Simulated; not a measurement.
# Tb2Cd, PBE: a self-consistent calculation at fixed positions

Program: an electronic-structure code (development build), plane waves with its own PAW datasets. The cell is a known structure type with other elements put in, then strained and with its atoms displaced. It was generated, and needn't be a real material.

## Input

Lengths are in Å, energies in eV and positions fractional. Keys for the starting density, mixing and convergence are left out.

```yaml
crystal:
  lattice:
    - [0.003981, 3.296953, 0.019521]
    - [3.270334, 0.003981, -0.014854]
    - [1.671946, 1.604748, -7.629177]
  atoms:
    - { symbol: Tb, position: [0.348661, 0.315458, 0.361605] }
    - { symbol: Tb, position: [0.702606, 0.667341, 0.64465] }
    - { symbol: Cd, position: [0.033133, 0.004159, 0.996909] }
kpoints:
  mp_grid: { grid: [6, 6, 3], shift: [0.0, 0.5, 0.5] }
magnetization:
  spin_polarized: false
scf:
  occupations: { method: gaussian, width: 0.027 }
  lower_state_search: "off"
hamiltonian:
  pseudopotentials: { kind: paw }
  xc: pbe
basis:
  ecutwfc: 420
```

## Result

- Free energy: -28131.0315 eV per cell, -9377.0105 eV per atom (its zero depends on the PAW datasets)
- Energy extrapolated to zero smearing: -28131.0220 eV per cell
- Valence electrons: 58
- k-points at the start of the run: 54
- Spin: not polarised

Electrons near each atom are the smooth valence density's integral over a sphere (radii in Å: Tb 1.40, Cd 1.40). The spheres may overlap, only waves up to 11 Å⁻¹ are summed, and the values aren't ionic charges.

| Atom | Electrons |
|---|---|
| Tb 1 | 17.03 |
| Tb 2 | 17.04 |
| Cd 3 | 18.66 |

Long-wave Fourier components of the smooth valence density, as its integral over the cell times exp(-iG·r), in electrons:

| h k l | d, Å | Re | Im |
|---|---|---|---|
| 0 0 1 | 7.631 | -3.21 | 0.79 |
| 0 0 2 | 3.815 | 9.93 | 0.82 |
| 1 0 0 | 3.230 | 3.13 | -1.18 |
| 1 0 1 | 3.215 | 3.84 | -0.82 |
| 0 1 1 | 3.204 | 4.06 | -0.44 |
| 0 1 0 | 3.192 | 3.15 | -0.95 |
| 1 0 -1 | 2.782 | 33.5 | -5.88 |
| 0 1 2 | 2.762 | 33.7 | 0.47 |
| 1 0 2 | 2.752 | 33.0 | -6.30 |
| 0 1 -1 | 2.740 | 33.6 | 0.98 |
| 0 0 3 | 2.544 | 29.8 | -0.38 |
| 1 1 1 | 2.325 | 29.0 | -4.66 |
| 1 -1 0 | 2.319 | 28.7 | -5.91 |
| 1 0 -2 | 2.253 | -3.75 | -0.87 |

This state isn't known to be the ground state.
